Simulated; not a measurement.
# Ag4Ga4O8, PBE: a self-consistent calculation at fixed positions

Program: an electronic-structure code (development build), plane waves with its own PAW datasets. The cell matches entry 1562113 of the Crystallography Open Database, at 0.990 times its volume per atom.

## Input

Lengths are in Å, energies in eV and positions fractional. Keys for the starting density, mixing and convergence are left out.

```yaml
crystal:
  lattice:
    - [5.543663, 0.0, 0.0]
    - [0.0, 7.124247, 0.0]
    - [0.0, 0.0, 5.450966]
  atoms:
    - { symbol: Ag, position: [0.4498, 0.1246, 0.4947] }
    - { symbol: Ag, position: [0.5502, 0.8754, 0.9947] }
    - { symbol: Ag, position: [0.0502, 0.6246, 0.9947] }
    - { symbol: Ag, position: [0.9498, 0.3754, 0.4947] }
    - { symbol: Ga, position: [0.0615, 0.1242, 0.996] }
    - { symbol: Ga, position: [0.9385, 0.8758, 0.496] }
    - { symbol: Ga, position: [0.4385, 0.6242, 0.496] }
    - { symbol: Ga, position: [0.5615, 0.3758, 0.996] }
    - { symbol: O, position: [0.3782, 0.1733, 0.9261] }
    - { symbol: O, position: [0.6218, 0.8267, 0.4261] }
    - { symbol: O, position: [0.1218, 0.6733, 0.4261] }
    - { symbol: O, position: [0.8782, 0.3267, 0.9261] }
    - { symbol: O, position: [0.0423, 0.0833, 0.3317] }
    - { symbol: O, position: [0.9577, 0.9167, 0.8317] }
    - { symbol: O, position: [0.4577, 0.5833, 0.8317] }
    - { symbol: O, position: [0.5423, 0.4167, 0.3317] }
kpoints:
  mp_grid: { grid: [3, 3, 4], shift: [0.5, 0.5, 0.0] }
magnetization:
  spin_polarized: false
scf:
  occupations: { method: fermi_dirac, width: 0.1254 }
  lower_state_search: "off"
hamiltonian:
  pseudopotentials: { kind: paw }
  xc: pbe
basis:
  ecutwfc: 420
```

## Result

- Free energy: -50031.9008 eV per cell, -3126.9938 eV per atom (its zero depends on the PAW datasets)
- Energy extrapolated to zero smearing: -50031.8913 eV per cell
- Valence electrons: 176
- k-points at the start of the run: 12
- Spin: not polarised

Electrons near each atom are the smooth valence density's integral over a sphere (radii in Å: Ag 1.40, Ga 1.40, O 0.95). The spheres may overlap, only waves up to 11 Å⁻¹ are summed, and the values aren't ionic charges.

| Atom | Electrons |
|---|---|
| Ag 1 | 17.93 |
| Ag 2 | 17.93 |
| Ag 3 | 17.93 |
| Ag 4 | 17.93 |
| Ga 5 | 13.50 |
| Ga 6 | 13.50 |
| Ga 7 | 13.50 |
| Ga 8 | 13.50 |
| O 9 | 5.74 |
| O 10 | 5.74 |
| O 11 | 5.74 |
| O 12 | 5.74 |
| O 13 | 5.72 |
| O 14 | 5.72 |
| O 15 | 5.72 |
| O 16 | 5.72 |

Long-wave Fourier components of the smooth valence density, as its integral over the cell times exp(-iG·r), in electrons:

| h k l | d, Å | Re | Im |
|---|---|---|---|
| 1 1 0 | 4.375 | -3.33 | 0.00 |
| 1 -1 0 | 4.375 | -3.33 | 0.00 |
| 0 1 1 | 4.329 | -1.53 | 2.37 |
| 0 1 -1 | 4.329 | 1.53 | 2.37 |
| 0 2 0 | 3.562 | -0.69 | 0.00 |
| 1 1 1 | 3.412 | -1.25 | -1.53 |
| 1 1 -1 | 3.412 | 1.25 | -1.53 |
| 1 -1 1 | 3.412 | -1.25 | -1.53 |
| 1 -1 -1 | 3.412 | 1.25 | -1.53 |
| 1 2 0 | 2.997 | -43.6 | 0.00 |
| 1 -2 0 | 2.997 | 43.6 | 0.00 |
| 2 0 0 | 2.772 | 78.6 | 0.00 |
| 0 0 2 | 2.725 | 82.5 | 32.8 |
| 1 2 1 | 2.626 | -14.0 | -59.1 |

This state isn't known to be the ground state.
